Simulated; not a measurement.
# Mo2Pt4I6, r2SCAN: a self-consistent calculation at fixed positions

Program: an electronic-structure code (development build), plane waves with its own PAW datasets. The cell is a known structure type with other elements put in, at an estimated volume. It was generated, and needn't be a real material.

## Input

Lengths are in Å, energies in eV and positions fractional. Keys for the starting density, mixing and convergence are left out.

```yaml
crystal:
  lattice:
    - [4.396372, 0.0, 0.0]
    - [0.0, 11.546309, 0.0]
    - [0.0, 0.0, 6.917512]
  atoms:
    - { symbol: Mo, position: [0.0, 0.60503, 0.0003] }
    - { symbol: Mo, position: [0.0, 0.39497, 0.5003] }
    - { symbol: Pt, position: [0.5, 0.03196, 0.0] }
    - { symbol: Pt, position: [0.5, 0.96804, 0.5] }
    - { symbol: Pt, position: [0.0, 0.28522, 0.003] }
    - { symbol: Pt, position: [0.0, 0.71478, 0.503] }
    - { symbol: I, position: [0.5, 0.2218, 0.6822] }
    - { symbol: I, position: [0.5, 0.7782, 0.1822] }
    - { symbol: I, position: [0.5, 0.4328, 0.1676] }
    - { symbol: I, position: [0.5, 0.5672, 0.6676] }
    - { symbol: I, position: [0.0, 0.131, 0.3482] }
    - { symbol: I, position: [0.0, 0.869, 0.8482] }
kpoints:
  mp_grid: { grid: [4, 2, 3], shift: [0.5, 0.0, 0.0] }
magnetization:
  spin_polarized: false
scf:
  occupations: { method: fermi_dirac, width: 0.1026 }
  lower_state_search: "off"
hamiltonian:
  pseudopotentials: { kind: paw }
  xc: r2scan
basis:
  ecutwfc: 500
```

## Result

- Free energy: -105235.0952 eV per cell, -8769.5913 eV per atom (its zero depends on the PAW datasets)
- Energy extrapolated to zero smearing: -105234.7622 eV per cell
- Valence electrons: 202
- k-points at the start of the run: 8
- Spin: not polarised

Electrons near each atom are the smooth valence density's integral over a sphere (radii in Å: Mo 1.40, Pt 1.40, I 1.40). The spheres may overlap, only waves up to 11 Å⁻¹ are summed, and the values aren't ionic charges.

| Atom | Electrons |
|---|---|
| Mo 1 | 12.07 |
| Mo 2 | 12.07 |
| Pt 3 | 16.60 |
| Pt 4 | 16.60 |
| Pt 5 | 16.65 |
| Pt 6 | 16.65 |
| I 7 | 14.97 |
| I 8 | 14.97 |
| I 9 | 14.99 |
| I 10 | 14.99 |
| I 11 | 14.95 |
| I 12 | 14.95 |

Long-wave Fourier components of the smooth valence density, as its integral over the cell times exp(-iG·r), in electrons:

| h k l | d, Å | Re | Im |
|---|---|---|---|
| 0 1 0 | 11.546 | 3.57 | 0.00 |
| 0 1 1 | 5.934 | -2.21 | -4.36 |
| 0 1 -1 | 5.934 | 2.21 | -4.36 |
| 0 2 0 | 5.773 | -3.80 | 0.00 |
| 0 2 1 | 4.432 | 4.05 | 9.47 |
| 0 2 -1 | 4.432 | -4.05 | 9.47 |
| 1 0 0 | 4.396 | -5.42 | 0.00 |
| 1 1 0 | 4.109 | -12.8 | 0.00 |
| 1 -1 0 | 4.109 | -12.8 | 0.00 |
| 0 3 0 | 3.849 | 7.20 | 0.00 |
| 1 1 1 | 3.533 | -26.4 | -3.46 |
| 1 1 -1 | 3.533 | 26.4 | -3.46 |
| 1 -1 1 | 3.533 | 26.4 | 3.46 |
| 1 -1 -1 | 3.533 | -26.4 | 3.46 |

This state isn't known to be the ground state.
